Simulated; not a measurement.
# S6Ag2Bi4Br2, r2SCAN: a self-consistent calculation at fixed positions

Program: an electronic-structure code (development build), plane waves with its own PAW datasets. The cell is a crystal's, with a point defect. It was generated, and needn't be a real material.

## Input

Lengths are in Å, energies in eV and positions fractional. Keys for the starting density, mixing and convergence are left out.

```yaml
crystal:
  lattice:
    - [8.025756, -0.036461, 0.101422]
    - [-0.018778, 4.051961, -0.006817]
    - [-2.414329, -0.00638, 10.632082]
  atoms:
    - { symbol: S, position: [0.019259, 0.255194, 0.119375] }
    - { symbol: S, position: [0.994671, 0.750093, 0.837377] }
    - { symbol: Ag, position: [0.057613, 0.285324, 0.39242] }
    - { symbol: Ag, position: [0.931181, 0.696998, 0.592506] }
    - { symbol: Bi, position: [0.684915, 0.242107, 0.605678] }
    - { symbol: S, position: [0.276761, 0.693393, 0.453095] }
    - { symbol: S, position: [0.214135, 0.267253, 0.667467] }
    - { symbol: S, position: [0.762219, 0.704199, 0.338691] }
    - { symbol: Br, position: [0.601929, 0.277581, 0.90674] }
    - { symbol: Br, position: [0.396035, 0.708826, 0.114709] }
    - { symbol: S, position: [0.537685, 0.287293, 0.374711] }
    - { symbol: Bi, position: [0.4922, 0.779091, 0.647963] }
    - { symbol: Bi, position: [0.176263, 0.31742, 0.910665] }
    - { symbol: Bi, position: [0.816985, 0.729852, 0.075883] }
kpoints:
  mp_grid: { grid: [3, 5, 2], shift: [0.0, 0.5, 0.5] }
magnetization:
  spin_polarized: false
scf:
  occupations: { method: fermi_dirac }
  lower_state_search: "off"
hamiltonian:
  pseudopotentials: { kind: paw }
  xc: r2scan
basis:
  ecutwfc: 500
```

## Result

- Free energy: -75870.7941 eV per cell, -5419.3424 eV per atom (its zero depends on the PAW datasets)
- Energy extrapolated to zero smearing: -75870.7116 eV per cell
- Valence electrons: 148
- k-points at the start of the run: 15
- Spin: not polarised

Electrons near each atom are the smooth valence density's integral over a sphere (radii in Å: S 1.32, Ag 1.40, Bi 1.40, Br 1.40). The spheres may overlap, only waves up to 11 Å⁻¹ are summed, and the values aren't ionic charges.

| Atom | Electrons |
|---|---|
| S 1 | 5.35 |
| S 2 | 5.47 |
| Ag 3 | 17.91 |
| Ag 4 | 17.99 |
| Bi 5 | 13.14 |
| S 6 | 5.27 |
| S 7 | 5.19 |
| S 8 | 5.03 |
| Br 9 | 6.11 |
| Br 10 | 6.05 |
| S 11 | 4.99 |
| Bi 12 | 13.03 |
| Bi 13 | 12.78 |
| Bi 14 | 12.65 |

Long-wave Fourier components of the smooth valence density, as its integral over the cell times exp(-iG·r), in electrons:

| h k l | d, Å | Re | Im |
|---|---|---|---|
| 0 0 1 | 10.662 | -22.3 | 14.3 |
| 1 0 0 | 7.849 | 21.6 | 8.40 |
| 1 0 -1 | 7.065 | -2.12 | 2.56 |
| 1 0 1 | 5.771 | -2.92 | -13.7 |
| 0 0 2 | 5.331 | 21.8 | -14.6 |
| 1 0 -2 | 4.913 | -15.0 | -8.91 |
| 0 1 0 | 4.052 | -16.9 | -0.20 |
| 1 0 2 | 4.035 | 34.3 | 13.9 |
| 2 0 -1 | 3.961 | -21.2 | 1.45 |
| 2 0 0 | 3.924 | 13.4 | -7.38 |
| 0 1 -1 | 3.792 | 6.86 | -0.73 |
| 0 1 1 | 3.784 | -3.48 | 1.93 |
| 1 -1 0 | 3.615 | 6.84 | 6.50 |
| 1 1 0 | 3.586 | -25.3 | -1.70 |

This state isn't known to be the ground state.
